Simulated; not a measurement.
# O8K4As4, a composed functional: a self-consistent calculation at fixed positions

Program: an electronic-structure code (development build), plane waves with its own PAW datasets. The cell is strained, with displaced atoms. It was generated, and needn't be a real material.

## Input

Lengths are in Å, energies in eV and positions fractional. Keys for the starting density, mixing and convergence are left out.

```yaml
crystal:
  lattice:
    - [7.455484, -0.002043, 0.013631]
    - [-0.002137, 7.547677, 0.048404]
    - [0.010278, 0.03489, 5.441288]
  atoms:
    - { symbol: O, position: [0.268578, 0.046336, 0.251426] }
    - { symbol: O, position: [0.727283, 0.935055, 0.74561] }
    - { symbol: O, position: [0.294832, 0.431062, 0.764802] }
    - { symbol: O, position: [0.712903, 0.576903, 0.257303] }
    - { symbol: K, position: [0.38224, 0.408093, 0.248971] }
    - { symbol: K, position: [0.629464, 0.594927, 0.758197] }
    - { symbol: K, position: [0.362503, 0.111007, 0.755364] }
    - { symbol: K, position: [0.631755, 0.915116, 0.256339] }
    - { symbol: O, position: [0.269114, 0.745435, 0.991203] }
    - { symbol: O, position: [0.708205, 0.255444, 0.496749] }
    - { symbol: O, position: [0.718506, 0.235291, 0.993222] }
    - { symbol: O, position: [0.270785, 0.75146, 0.505504] }
    - { symbol: As, position: [0.145859, 0.87568, 0.253097] }
    - { symbol: As, position: [0.86114, 0.119907, 0.761445] }
    - { symbol: As, position: [0.148732, 0.616468, 0.727073] }
    - { symbol: As, position: [0.843229, 0.385075, 0.264427] }
kpoints:
  mp_grid: { grid: [3, 3, 4], shift: [0.0, 0.5, 0.5] }
magnetization:
  spin_polarized: false
scf:
  occupations: { method: fermi_dirac }
  lower_state_search: "off"
hamiltonian:
  pseudopotentials: { kind: paw }
  xc:
    exchange: { pbe: { weight: 1.0, kappa: 0.597, mu: 0.1261 } }
    correlation: pbe
basis:
  ecutwfc: 420
```

## Result

- Free energy: -29755.1982 eV per cell, -1859.6999 eV per atom (its zero depends on the PAW datasets)
- Energy extrapolated to zero smearing: -29755.1982 eV per cell
- Valence electrons: 144
- k-points at the start of the run: 18
- Spin: not polarised

Electrons near each atom are the smooth valence density's integral over a sphere (radii in Å: O 0.95, K 1.40, As 1.40). The spheres may overlap, only waves up to 11 Å⁻¹ are summed, and the values aren't ionic charges.

| Atom | Electrons |
|---|---|
| O 1 | 5.85 |
| O 2 | 5.67 |
| O 3 | 5.65 |
| O 4 | 5.66 |
| K 5 | 7.84 |
| K 6 | 7.85 |
| K 7 | 7.86 |
| K 8 | 7.85 |
| O 9 | 5.60 |
| O 10 | 5.60 |
| O 11 | 5.60 |
| O 12 | 5.71 |
| As 13 | 15.41 |
| As 14 | 14.75 |
| As 15 | 14.82 |
| As 16 | 14.67 |

Long-wave Fourier components of the smooth valence density, as the integral over the cell of the density times exp(-iG·r), in electrons:

| h k l | d, Å | Re | Im |
|---|---|---|---|
| 0 1 0 | 7.547 | -0.39 | 0.39 |
| 1 0 0 | 7.455 | 2.53 | 0.10 |
| 0 0 1 | 5.441 | -1.87 | 0.52 |
| 1 -1 0 | 5.306 | -26.5 | -2.03 |
| 1 1 0 | 5.302 | 31.4 | 1.99 |
| 0 1 1 | 4.441 | 4.07 | -2.17 |
| 1 0 1 | 4.403 | 0.44 | 1.21 |
| 1 0 -1 | 4.387 | -2.68 | -0.48 |
| 0 1 -1 | 4.387 | 0.40 | -1.04 |
| 1 1 1 | 3.820 | -29.0 | -0.53 |
| 1 -1 -1 | 3.811 | 33.8 | 0.29 |
| 1 -1 1 | 3.787 | -28.0 | 3.74 |
| 1 1 -1 | 3.775 | 29.7 | 1.12 |
| 0 2 0 | 3.774 | 5.87 | -0.88 |

This state isn't known to be the ground state.
